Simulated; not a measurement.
# Ni2InSc, a composed functional: a self-consistent calculation at fixed positions

Program: an electronic-structure code (development build), plane waves with its own PAW datasets. The cell is a known structure type with other elements put in, at an estimated volume. It was generated, and needn't be a real material.

## Input

Lengths are in Å, energies in eV and positions fractional. Keys for the starting density, mixing and convergence are left out.

```yaml
crystal:
  lattice:
    - [0.0, 3.093454, 3.093454]
    - [3.093454, 0.0, 3.093454]
    - [3.093454, 3.093454, 0.0]
  atoms:
    - { symbol: Ni, position: [0.25, 0.25, 0.25] }
    - { symbol: Ni, position: [0.75, 0.75, 0.75] }
    - { symbol: In, position: [0.5, 0.5, 0.5] }
    - { symbol: Sc, position: [0.0, 0.0, 0.0] }
kpoints:
  mp_grid: { grid: [3, 3, 3], shift: [0, 0, 0] }
magnetization:
  spin_polarized: false
scf:
  occupations: { method: fermi_dirac }
hamiltonian:
  pseudopotentials: { kind: paw }
  xc:
    exchange: pbe
    correlation: pbe
    exx: { coeff: 0.161, omega: 0.158 }
basis:
  ecutwfc: 420
```

## Result

The hybrid ran on the mesh above. Its free energy and density were then corrected to a 5×5×5 mesh, by adding the change that a PBE run showed between the two meshes.

- Free energy: -19414.8492 eV per cell, -4853.7123 eV per atom (its zero depends on the PAW datasets)
- Valence electrons: 60
- k-points at the start of the run: 4
- Spin: not polarised

Electrons near each atom are the smooth valence density's integral over a sphere (radii in Å: Ni 1.38, In 1.40, Sc 1.40). The spheres may overlap, only waves up to 11 Å⁻¹ are summed, and the values aren't ionic charges.

| Atom | Electrons |
|---|---|
| Ni 1 | 17.80 |
| Ni 2 | 17.80 |
| In 3 | 11.68 |
| Sc 4 | 9.60 |

Long-wave Fourier components of the smooth valence density, as its integral over the cell times exp(-iG·r), in electrons:

| h k l | d, Å | Re | Im |
|---|---|---|---|
| 0 0 1 | 3.572 | -1.50 | 0.00 |
| 0 1 0 | 3.572 | -1.50 | 0.00 |
| 1 0 0 | 3.572 | -1.50 | 0.00 |
| 1 1 1 | 3.572 | -1.50 | 0.00 |
| 0 1 1 | 3.094 | -13.5 | 0.00 |
| 1 0 1 | 3.094 | -13.5 | 0.00 |
| 1 1 0 | 3.094 | -13.5 | 0.00 |
| 0 1 -1 | 2.187 | 32.4 | 0.00 |
| 1 0 -1 | 2.187 | 32.4 | 0.00 |
| 1 1 2 | 2.187 | 32.4 | 0.00 |
| 1 2 1 | 2.187 | 32.4 | 0.00 |
| 1 -1 0 | 2.187 | 32.4 | 0.00 |
| 2 1 1 | 2.187 | 32.4 | 0.00 |
| 0 1 2 | 1.865 | -0.60 | 0.00 |

This state isn't known to be the ground state.
